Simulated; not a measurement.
# NBiCa3, revPBE0: a self-consistent calculation at fixed positions

Program: an electronic-structure code (development build), plane waves with its own PAW datasets. The cell is strained, with displaced atoms. It was generated, and needn't be a real material.

## Input

Lengths are in Å, energies in eV and positions fractional. Keys for the starting density, mixing and convergence are left out.

```yaml
crystal:
  lattice:
    - [4.894527, -0.024454, -0.020555]
    - [-0.024454, 4.934228, 0.008182]
    - [-0.020555, 0.008182, 5.012441]
  atoms:
    - { symbol: "N", position: [0.50374, 0.473602, 0.473905] }
    - { symbol: Bi, position: [0.97036, 0.986354, 0.98685] }
    - { symbol: Ca, position: [0.993631, 0.532856, 0.483687] }
    - { symbol: Ca, position: [0.534505, 0.007352, 0.478797] }
    - { symbol: Ca, position: [0.530502, 0.471237, 0.102016] }
kpoints:
  mp_grid: { grid: [2, 2, 2], shift: [0, 0, 0] }
magnetization:
  spin_polarized: false
scf:
  occupations: { method: fermi_dirac }
hamiltonian:
  pseudopotentials: { kind: paw }
  xc: revpbe0
basis:
  ecutwfc: 420
```

## Result

The hybrid ran on the mesh above. Its free energy and density were then corrected to a 4×4×4 mesh, by adding the change that a revPBE run showed between the two meshes.

- Free energy: -18254.1495 eV per cell, -3650.8299 eV per atom (its zero depends on the PAW datasets)
- Valence electrons: 50
- k-points at the start of the run: 8
- Spin: not polarised

Electrons near each atom are the smooth valence density's integral over a sphere (radii in Å: N 1.02, Bi 1.40, Ca 1.40). The spheres may overlap, only waves up to 11 Å⁻¹ are summed, and the values aren't ionic charges.

| Atom | Electrons |
|---|---|
| N 1 | 4.93 |
| Bi 2 | 13.01 |
| Ca 3 | 8.48 |
| Ca 4 | 8.51 |
| Ca 5 | 9.06 |

Long-wave Fourier components of the smooth valence density, as its integral over the cell times exp(-iG·r), in electrons:

| h k l | d, Å | Re | Im |
|---|---|---|---|
| 0 0 1 | 5.012 | -1.90 | -6.24 |
| 0 1 0 | 4.934 | -0.40 | 0.05 |
| 1 0 0 | 4.894 | -0.61 | 5.71 |
| 0 1 1 | 3.522 | 7.37 | 4.49 |
| 1 0 -1 | 3.516 | 7.19 | -4.30 |
| 0 1 -1 | 3.511 | 8.86 | -5.38 |
| 1 -1 0 | 3.492 | 6.91 | -2.63 |
| 1 0 1 | 3.487 | 8.75 | 6.26 |
| 1 1 0 | 3.458 | 7.02 | 5.64 |
| 1 -1 -1 | 2.876 | 20.0 | 1.93 |
| 1 -1 1 | 2.854 | 17.2 | -1.53 |
| 1 1 -1 | 2.851 | 18.4 | 1.14 |
| 1 1 1 | 2.841 | 18.6 | -2.79 |
| 0 0 2 | 2.506 | 19.6 | -0.20 |

This state isn't known to be the ground state.
